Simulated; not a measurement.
# Cu4Sb4Se8, PBE: a self-consistent calculation at fixed positions

Program: an electronic-structure code (development build), plane waves with its own PAW datasets. The cell is a known structure type with other elements put in, at an estimated volume. It was generated, and needn't be a real material.

## Input

Lengths are in Å, energies in eV and positions fractional. Keys for the starting density, mixing and convergence are left out.

```yaml
crystal:
  lattice:
    - [6.345238, 0.0, 0.0]
    - [0.0, 4.004588, 0.0]
    - [0.0, 0.0, 15.292487]
  atoms:
    - { symbol: Cu, position: [0.7463, 0.75, 0.1721] }
    - { symbol: Cu, position: [0.7537, 0.25, 0.6721] }
    - { symbol: Cu, position: [0.2463, 0.75, 0.3279] }
    - { symbol: Cu, position: [0.2537, 0.25, 0.8279] }
    - { symbol: Sb, position: [0.2245, 0.25, 0.0636] }
    - { symbol: Sb, position: [0.2755, 0.75, 0.5636] }
    - { symbol: Sb, position: [0.7245, 0.25, 0.4364] }
    - { symbol: Sb, position: [0.7755, 0.75, 0.9364] }
    - { symbol: Se, position: [0.624, 0.25, 0.096] }
    - { symbol: Se, position: [0.876, 0.75, 0.596] }
    - { symbol: Se, position: [0.124, 0.25, 0.404] }
    - { symbol: Se, position: [0.376, 0.75, 0.904] }
    - { symbol: Se, position: [0.131, 0.75, 0.1787] }
    - { symbol: Se, position: [0.369, 0.25, 0.6787] }
    - { symbol: Se, position: [0.631, 0.75, 0.3213] }
    - { symbol: Se, position: [0.869, 0.25, 0.8213] }
kpoints:
  mp_grid: { grid: [3, 5, 2], shift: [0.5, 0.0, 0.0] }
magnetization:
  spin_polarized: false
scf:
  occupations: { method: fermi_dirac }
  lower_state_search: "off"
hamiltonian:
  pseudopotentials: { kind: paw }
  xc: pbe
basis:
  ecutwfc: 420
```

## Result

- Free energy: -96194.4561 eV per cell, -6012.1535 eV per atom (its zero depends on the PAW datasets)
- Energy extrapolated to zero smearing: -96194.4400 eV per cell
- Valence electrons: 264
- k-points at the start of the run: 12
- Spin: not polarised

Electrons near each atom are the smooth valence density's integral over a sphere (radii in Å: Cu 1.40, Sb 1.40, Se 1.40). The spheres may overlap, only waves up to 11 Å⁻¹ are summed, and the values aren't ionic charges.

| Atom | Electrons |
|---|---|
| Cu 1 | 18.55 |
| Cu 2 | 18.55 |
| Cu 3 | 18.55 |
| Cu 4 | 18.55 |
| Sb 5 | 12.94 |
| Sb 6 | 12.94 |
| Sb 7 | 12.94 |
| Sb 8 | 12.94 |
| Se 9 | 15.02 |
| Se 10 | 15.02 |
| Se 11 | 15.02 |
| Se 12 | 15.02 |
| Se 13 | 15.03 |
| Se 14 | 15.03 |
| Se 15 | 15.03 |
| Se 16 | 15.03 |

Long-wave Fourier components of the smooth valence density, as its integral over the cell times exp(-iG·r), in electrons:

| h k l | d, Å | Re | Im |
|---|---|---|---|
| 0 0 2 | 7.646 | -18.8 | 0.00 |
| 1 0 1 | 5.861 | -10.1 | 0.00 |
| 1 0 -1 | 5.861 | -10.1 | 0.00 |
| 1 0 2 | 4.883 | 27.7 | 0.00 |
| 1 0 -2 | 4.883 | -27.7 | 0.00 |
| 1 0 3 | 3.974 | -20.8 | 0.00 |
| 1 0 -3 | 3.974 | -20.8 | 0.00 |
| 0 1 1 | 3.874 | 56.9 | 0.00 |
| 0 1 -1 | 3.874 | -56.9 | 0.00 |
| 0 0 4 | 3.823 | -73.0 | 0.00 |
| 1 1 1 | 3.306 | -21.7 | 0.00 |
| 1 1 -1 | 3.306 | -21.7 | 0.00 |
| 1 -1 1 | 3.306 | 21.7 | 0.00 |
| 1 -1 -1 | 3.306 | 21.7 | 0.00 |

This state isn't known to be the ground state.
